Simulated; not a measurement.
# KAlO8S2, r2SCAN: a self-consistent calculation at fixed positions

Program: an electronic-structure code (development build), plane waves with its own PAW datasets. The cell is a crystal's, with a point defect. It was generated, and needn't be a real material.

## Input

Lengths are in Å, energies in eV and positions fractional. Keys for the starting density, mixing and convergence are left out.

```yaml
crystal:
  lattice:
    - [4.493153, -0.012488, -0.026255]
    - [-2.257391, 4.080474, -0.047866]
    - [-0.04441, -0.119129, 7.846679]
  atoms:
    - { symbol: K, position: [0.007908, 0.992429, 0.007206] }
    - { symbol: Al, position: [0.013268, 0.008596, 0.485672] }
    - { symbol: O, position: [0.362794, 0.670337, 0.222325] }
    - { symbol: S, position: [0.669928, 0.353858, 0.786788] }
    - { symbol: S, position: [0.34882, 0.659826, 0.015959] }
    - { symbol: O, position: [0.718469, 0.350114, 0.982052] }
    - { symbol: O, position: [0.312262, 0.356852, 0.323684] }
    - { symbol: O, position: [0.643874, 0.977522, 0.326315] }
    - { symbol: O, position: [0.974385, 0.637622, 0.311278] }
    - { symbol: O, position: [0.351852, 0.333577, 0.671992] }
    - { symbol: O, position: [0.998255, 0.644309, 0.670015] }
    - { symbol: O, position: [0.687814, 0.050719, 0.67336] }
kpoints:
  mp_grid: { grid: [5, 5, 3], shift: [0.5, 0.5, 0.5] }
magnetization:
  spin_polarized: false
scf:
  occupations: { method: fermi_dirac }
  lower_state_search: "off"
hamiltonian:
  pseudopotentials: { kind: paw }
  xc: r2scan
basis:
  ecutwfc: 500
```

## Result

- Free energy: -8424.3925 eV per cell, -702.0327 eV per atom (its zero depends on the PAW datasets)
- Energy extrapolated to zero smearing: -8424.3688 eV per cell
- Valence electrons: 72
- k-points at the start of the run: 38
- Spin: not polarised

Electrons near each atom are the smooth valence density's integral over a sphere (radii in Å: K 1.40, Al 1.40, O 0.95, S 1.32). The spheres may overlap, only waves up to 11 Å⁻¹ are summed, and the values aren't ionic charges.

| Atom | Electrons |
|---|---|
| K 1 | 8.07 |
| Al 2 | 2.09 |
| O 3 | 5.66 |
| S 4 | 7.45 |
| S 5 | 5.86 |
| O 6 | 5.78 |
| O 7 | 5.50 |
| O 8 | 5.50 |
| O 9 | 5.38 |
| O 10 | 5.72 |
| O 11 | 5.62 |
| O 12 | 5.70 |

Long-wave Fourier components of the smooth valence density, as the integral over the cell of the density times exp(-iG·r), in electrons:

| h k l | d, Å | Re | Im |
|---|---|---|---|
| 0 0 1 | 7.844 | 3.31 | -1.35 |
| 0 1 0 | 4.073 | -4.34 | -0.65 |
| 1 -1 0 | 3.944 | -2.38 | 1.07 |
| 1 0 0 | 3.925 | -0.56 | 1.78 |
| 0 0 2 | 3.922 | -9.90 | -1.34 |
| 0 1 -1 | 3.660 | -8.61 | -0.41 |
| 0 1 1 | 3.571 | 9.74 | 0.75 |
| 1 0 -1 | 3.545 | 8.86 | 0.32 |
| 1 -1 1 | 3.530 | 9.64 | -2.52 |
| 1 -1 -1 | 3.517 | -7.98 | -0.55 |
| 1 0 1 | 3.476 | -5.09 | 2.68 |
| 0 1 -2 | 2.869 | 3.73 | -2.06 |
| 1 0 -2 | 2.809 | 8.16 | 3.15 |
| 1 -1 2 | 2.787 | 5.26 | -2.87 |

This state isn't known to be the ground state.
